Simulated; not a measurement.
# Ba4Sb2Ga2N2, PBE: a self-consistent calculation at fixed positions

Program: an electronic-structure code (development build), plane waves with its own PAW datasets. The cell is a known structure type with other elements put in, at an estimated volume. It was generated, and needn't be a real material.

## Input

Lengths are in Å, energies in eV and positions fractional. Keys for the starting density, mixing and convergence are left out.

```yaml
crystal:
  lattice:
    - [7.395524, 0.0, 0.0]
    - [0.0, 4.295097, 0.0]
    - [-3.073239, 0.0, 8.991566]
  atoms:
    - { symbol: Ba, position: [0.7962, 0.25, 0.0384] }
    - { symbol: Ba, position: [0.2038, 0.75, 0.9616] }
    - { symbol: Ba, position: [0.8108, 0.25, 0.6173] }
    - { symbol: Ba, position: [0.1892, 0.75, 0.3827] }
    - { symbol: Sb, position: [0.3403, 0.25, 0.7034] }
    - { symbol: Sb, position: [0.6597, 0.75, 0.2966] }
    - { symbol: Ga, position: [0.4609, 0.25, 0.2464] }
    - { symbol: Ga, position: [0.5391, 0.75, 0.7536] }
    - { symbol: "N", position: [0.185, 0.25, 0.174] }
    - { symbol: "N", position: [0.815, 0.75, 0.826] }
kpoints:
  mp_grid: { grid: [3, 4, 2], shift: [0.5, 0.5, 0.0] }
magnetization:
  spin_polarized: false
scf:
  occupations: { method: fermi_dirac }
  lower_state_search: "off"
hamiltonian:
  pseudopotentials: { kind: paw }
  xc: pbe
basis:
  ecutwfc: 420
```

## Result

- Free energy: -45107.7625 eV per cell, -4510.7762 eV per atom (its zero depends on the PAW datasets)
- Energy extrapolated to zero smearing: -45107.7004 eV per cell
- Valence electrons: 106
- k-points at the start of the run: 8
- Spin: not polarised

Electrons near each atom are the smooth valence density's integral over a sphere (radii in Å: Ba 1.40, Sb 1.40, Ga 1.40, N 1.02). The spheres may overlap, only waves up to 11 Å⁻¹ are summed, and the values aren't ionic charges.

| Atom | Electrons |
|---|---|
| Ba 1 | 7.40 |
| Ba 2 | 7.40 |
| Ba 3 | 7.39 |
| Ba 4 | 7.39 |
| Sb 5 | 13.28 |
| Sb 6 | 13.28 |
| Ga 7 | 12.36 |
| Ga 8 | 12.36 |
| N 9 | 4.67 |
| N 10 | 4.67 |

Long-wave Fourier components of the smooth valence density, as its integral over the cell times exp(-iG·r), in electrons:

| h k l | d, Å | Re | Im |
|---|---|---|---|
| 0 0 1 | 8.992 | 0.99 | 0.00 |
| 1 0 0 | 6.998 | -23.5 | 0.00 |
| 1 0 -1 | 6.665 | 3.66 | 0.00 |
| 1 0 1 | 4.819 | 6.65 | 0.00 |
| 1 0 -2 | 4.502 | 34.2 | 0.00 |
| 0 0 2 | 4.496 | -34.3 | 0.00 |
| 0 1 1 | 3.876 | -2.97 | 0.00 |
| 0 1 -1 | 3.876 | 2.97 | 0.00 |
| 2 0 -1 | 3.689 | 14.9 | 0.00 |
| 1 1 0 | 3.661 | -12.1 | 0.00 |
| 1 -1 0 | 3.661 | 12.1 | 0.00 |
| 1 1 -1 | 3.610 | -3.72 | 0.00 |
| 1 -1 -1 | 3.610 | 3.72 | 0.00 |
| 2 0 0 | 3.499 | -10.3 | 0.00 |

This state isn't known to be the ground state.
